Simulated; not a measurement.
# HfNi3, r2SCAN0: a self-consistent calculation at fixed positions

Program: an electronic-structure code (development build), plane waves with its own PAW datasets. The cell is a known structure type with other elements put in, at an estimated volume. It was generated, and needn't be a real material.

## Input

Lengths are in Å, energies in eV and positions fractional. Keys for the starting density, mixing and convergence are left out.

```yaml
crystal:
  lattice:
    - [0.0, 3.42224772, 0.0]
    - [3.42224772, 0.0, 0.0]
    - [1.71112336, 1.71112336, -3.98218714]
  atoms:
    - { symbol: Hf, position: [0.0, 0.0, 0.0] }
    - { symbol: Ni, position: [0.5, 0.5, 0.0], spin: 2.0 }
    - { symbol: Ni, position: [0.75, 0.25, 0.5], spin: 2.0 }
    - { symbol: Ni, position: [0.25, 0.75, 0.5], spin: 2.0 }
kpoints:
  mp_grid: { grid: [3, 3, 3], shift: [0, 0, 0] }
magnetization:
  spin_polarized: true
scf:
  occupations: { method: fermi_dirac, width: 0.1194 }
hamiltonian:
  pseudopotentials: { kind: paw }
  xc: r2scan0
basis:
  ecutwfc: 500
```

## Result

The hybrid ran on the mesh above. Its free energy and density were then corrected to a 6×6×5 mesh, by adding the change that an r2SCAN run showed between the two meshes.

- Free energy: -33256.3189 eV per cell, -8314.0797 eV per atom (its zero depends on the PAW datasets)
- Valence electrons: 80
- k-points at the start of the run: 6
- Spin: collinear, with every site's spin moment under 0.01 μB

Electrons near each atom are the smooth valence density's integral over a sphere (radii in Å: Hf 1.40, Ni 1.38). The spheres may overlap, only waves up to 11 Å⁻¹ are summed, and the values aren't ionic charges.

| Atom | Electrons |
|---|---|
| Hf 1 | 24.52 |
| Ni 2 | 18.41 |
| Ni 3 | 18.19 |
| Ni 4 | 18.19 |

Long-wave Fourier components of the smooth valence density, as the integral over the cell of the density times exp(-iG·r), in electrons:

| h k l | d, Å | Re | Im |
|---|---|---|---|
| 0 0 1 | 3.982 | 4.91 | 0.00 |
| 0 1 1 | 3.144 | 3.90 | 0.00 |
| 0 1 0 | 3.144 | 3.90 | 0.00 |
| 1 0 0 | 3.144 | 3.90 | 0.00 |
| 1 0 1 | 3.144 | 3.90 | 0.00 |
| 1 1 1 | 2.420 | 2.66 | 0.00 |
| 1 -1 0 | 2.420 | 2.66 | 0.00 |
| 0 1 2 | 2.098 | 1.86 | 0.00 |
| 0 1 -1 | 2.098 | 1.86 | 0.00 |
| 1 0 2 | 2.098 | 1.86 | 0.00 |
| 1 0 -1 | 2.098 | 1.86 | 0.00 |
| 1 1 2 | 2.068 | 45.0 | 0.00 |
| 1 -1 -1 | 2.068 | 45.0 | 0.00 |
| 1 1 0 | 2.068 | 45.0 | 0.00 |

This state isn't known to be the ground state.
